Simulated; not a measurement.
# Ta4Te8, a composed functional: a self-consistent calculation at fixed positions

Program: an electronic-structure code (development build), plane waves with its own PAW datasets. The cell is disordered. It was generated, and needn't be a real material.

## Input

Lengths are in Å, energies in eV and positions fractional. Keys for the starting density, mixing and convergence are left out.

```yaml
crystal:
  lattice:
    - [7.024132, -3.83371, 2.120671]
    - [1.590809, 5.674257, -1.959431]
    - [-1.037998, 0.927138, 6.439472]
  atoms:
    - { symbol: Ta, position: [0.39748, 0.45539, 0.708741] }
    - { symbol: Ta, position: [0.554387, 0.212698, 0.27293] }
    - { symbol: Ta, position: [0.51776, 0.021585, 0.771422] }
    - { symbol: Ta, position: [0.806326, 0.930857, 0.026426] }
    - { symbol: Te, position: [0.931431, 0.63992, 0.255512] }
    - { symbol: Te, position: [0.585185, 0.723593, 0.361595] }
    - { symbol: Te, position: [0.020861, 0.007113, 0.646554] }
    - { symbol: Te, position: [0.271273, 0.837798, 0.403775] }
    - { symbol: Te, position: [0.198179, 0.760907, 0.969545] }
    - { symbol: Te, position: [0.772092, 0.548924, 0.6352] }
    - { symbol: Te, position: [0.069234, 0.422666, 0.509632] }
    - { symbol: Te, position: [0.258739, 0.374083, 0.134799] }
kpoints:
  mp_grid: { grid: [3, 3, 3], shift: [0.5, 0.0, 0.5] }
magnetization:
  spin_polarized: false
scf:
  occupations: { method: fermi_dirac }
  lower_state_search: "off"
hamiltonian:
  pseudopotentials: { kind: paw }
  xc: { exchange: { rpbe: 0.54, slater: 0.46 }, correlation: pbe }
basis:
  ecutwfc: 420
```

## Result

- Free energy: -94225.7202 eV per cell, -7852.1434 eV per atom (its zero depends on the PAW datasets)
- Energy extrapolated to zero smearing: -94225.5025 eV per cell
- Valence electrons: 180
- k-points at the start of the run: 14
- Spin: not polarised

Electrons near each atom are the smooth valence density's integral over a sphere (radii in Å: Ta 1.40, Te 1.40). The spheres may overlap, only waves up to 11 Å⁻¹ are summed, and the values aren't ionic charges.

| Atom | Electrons |
|---|---|
| Ta 1 | 10.82 |
| Ta 2 | 10.80 |
| Ta 3 | 10.76 |
| Ta 4 | 10.76 |
| Te 5 | 14.23 |
| Te 6 | 14.13 |
| Te 7 | 14.13 |
| Te 8 | 14.26 |
| Te 9 | 14.10 |
| Te 10 | 14.17 |
| Te 11 | 14.24 |
| Te 12 | 14.08 |

Long-wave Fourier components of the smooth valence density, as the integral over the cell of the density times exp(-iG·r), in electrons:

| h k l | d, Å | Re | Im |
|---|---|---|---|
| 1 0 0 | 7.931 | 4.57 | -13.8 |
| 0 0 1 | 6.426 | -21.6 | -9.01 |
| 0 1 0 | 5.811 | -11.3 | 26.1 |
| 1 -1 0 | 5.484 | -0.90 | -5.97 |
| 1 0 -1 | 5.023 | -0.87 | -8.55 |
| 1 0 1 | 4.963 | -6.05 | -3.48 |
| 0 1 -1 | 4.860 | 5.21 | -11.1 |
| 1 -1 1 | 4.640 | 0.71 | 13.4 |
| 1 1 0 | 4.160 | -10.5 | 11.8 |
| 2 0 0 | 3.965 | -0.37 | -6.14 |
| 0 1 1 | 3.912 | 21.2 | 7.75 |
| 1 -1 -1 | 3.821 | 1.77 | -3.39 |
| 2 -1 0 | 3.816 | 14.3 | 9.20 |
| 1 1 -1 | 3.779 | -2.92 | 17.7 |

This state isn't known to be the ground state.
